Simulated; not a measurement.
# TaSe2Pb, HSE06: a self-consistent calculation at fixed positions

Program: an electronic-structure code (development build), plane waves with its own PAW datasets. The cell is strained, with displaced atoms. It was generated, and needn't be a real material.

## Input

Lengths are in Å, energies in eV and positions fractional. Keys for the starting density, mixing and convergence are left out.

```yaml
crystal:
  lattice:
    - [3.634517, -0.067416, 0.073878]
    - [-1.875643, 2.944108, -0.056662]
    - [0.200803, -0.061901, 9.111358]
  atoms:
    - { symbol: Ta, position: [0.373702, 0.692678, 0.509939] }
    - { symbol: Se, position: [0.015113, 0.024309, 0.308333] }
    - { symbol: Se, position: [0.063482, 0.957813, 0.710361] }
    - { symbol: Pb, position: [0.9854, 0.10646, 0.012653] }
kpoints:
  mp_grid: { grid: [4, 4, 1], shift: [0, 0, 0] }
magnetization:
  spin_polarized: false
scf:
  occupations: { method: fermi_dirac }
hamiltonian:
  pseudopotentials: { kind: paw }
  xc: hse06
basis:
  ecutwfc: 420
```

## Result

The hybrid ran on the mesh above. Its free energy and density were then corrected to a 6×6×2 mesh, by adding the change that a PBE run showed between the two meshes.

- Free energy: -32785.6937 eV per cell, -8196.4234 eV per atom (its zero depends on the PAW datasets)
- Valence electrons: 59
- k-points at the start of the run: 10
- Spin: not polarised

Electrons near each atom are the smooth valence density's integral over a sphere (radii in Å: Ta 1.40, Se 1.40, Pb 1.40). The spheres may overlap, only waves up to 11 Å⁻¹ are summed, and the values aren't ionic charges.

| Atom | Electrons |
|---|---|
| Ta 1 | 10.94 |
| Se 2 | 15.15 |
| Se 3 | 15.14 |
| Pb 4 | 11.97 |

Long-wave Fourier components of the smooth valence density, as the integral over the cell of the density times exp(-iG·r), in electrons:

| h k l | d, Å | Re | Im |
|---|---|---|---|
| 0 0 1 | 9.105 | -8.28 | 0.27 |
| 0 0 2 | 4.552 | -2.21 | -0.23 |
| 1 -1 0 | 3.134 | 22.7 | 5.26 |
| 0 0 3 | 3.035 | 18.3 | -3.66 |
| 1 0 0 | 3.028 | 23.8 | -9.22 |
| 1 -1 1 | 3.003 | 9.25 | -1.72 |
| 1 -1 -1 | 2.925 | -5.05 | 3.13 |
| 0 1 0 | 2.909 | 24.2 | 2.49 |
| 1 0 1 | 2.898 | 8.62 | 5.17 |
| 1 0 -1 | 2.849 | 1.73 | 7.47 |
| 0 1 -1 | 2.781 | 6.09 | -9.34 |
| 0 1 1 | 2.761 | -3.45 | -10.1 |
| 1 -1 2 | 2.635 | -14.0 | 16.7 |
| 1 0 2 | 2.555 | -14.1 | 2.56 |

This state isn't known to be the ground state.
